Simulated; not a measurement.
# Y2Au2, a composed functional: a self-consistent calculation at fixed positions

Program: an electronic-structure code (development build), plane waves with its own PAW datasets. The cell is a known structure type with other elements put in, then strained and with its atoms displaced. It was generated, and needn't be a real material.

## Input

Lengths are in Å, energies in eV and positions fractional. Keys for the starting density, mixing and convergence are left out.

```yaml
crystal:
  lattice:
    - [3.687443, -0.023437, -0.027675]
    - [1.878428, -5.598744, 0.017716]
    - [0.034726, 0.026737, -4.789718]
  atoms:
    - { symbol: "Y", position: [0.08963, 0.722002, 0.707516] }
    - { symbol: "Y", position: [0.881544, 0.29731, 0.237998] }
    - { symbol: Au, position: [0.420054, 0.135258, 0.735749] }
    - { symbol: Au, position: [0.578406, 0.865888, 0.285726] }
kpoints:
  mp_grid: { grid: [5, 3, 4], shift: [0.0, 0.5, 0.0] }
magnetization:
  spin_polarized: false
scf:
  occupations: { method: methfessel_paxton, width: 0.0951 }
  lower_state_search: "off"
hamiltonian:
  pseudopotentials: { kind: paw }
  xc:
    exchange: { pbe: { weight: 1.0, kappa: 0.462, mu: 0.1663 } }
    correlation: pbesol
basis:
  ecutwfc: 420
```

## Result

- Free energy: -33771.9496 eV per cell, -8442.9874 eV per atom (its zero depends on the PAW datasets)
- Energy extrapolated to zero smearing: -33771.9494 eV per cell
- Valence electrons: 60
- k-points at the start of the run: 31
- Spin: not polarised

Electrons near each atom are the smooth valence density's integral over a sphere (radii in Å: Y 1.40, Au 1.40). The spheres may overlap, only waves up to 11 Å⁻¹ are summed, and the values aren't ionic charges.

| Atom | Electrons |
|---|---|
| Y 1 | 8.88 |
| Y 2 | 8.80 |
| Au 3 | 17.96 |
| Au 4 | 17.99 |

Long-wave Fourier components of the smooth valence density, as its integral over the cell times exp(-iG·r), in electrons:

| h k l | d, Å | Re | Im |
|---|---|---|---|
| 0 1 0 | 5.586 | 17.8 | 0.17 |
| 0 0 1 | 4.789 | -6.35 | 0.09 |
| 0 1 -1 | 3.656 | -10.7 | -4.41 |
| 0 1 1 | 3.616 | 5.34 | -2.56 |
| 1 1 0 | 3.514 | -19.9 | 0.13 |
| 1 0 0 | 3.488 | -13.5 | 0.77 |
| 1 1 1 | 2.848 | -13.3 | -1.54 |
| 1 0 1 | 2.843 | 18.5 | 0.46 |
| 1 1 -1 | 2.819 | 19.0 | -0.43 |
| 1 0 -1 | 2.796 | -13.8 | -0.02 |
| 0 2 0 | 2.793 | -11.2 | 1.04 |
| 1 2 0 | 2.637 | -16.3 | 0.30 |
| 1 -1 0 | 2.604 | -11.2 | -1.07 |
| 0 2 -1 | 2.425 | -20.4 | -0.29 |

This state isn't known to be the ground state.
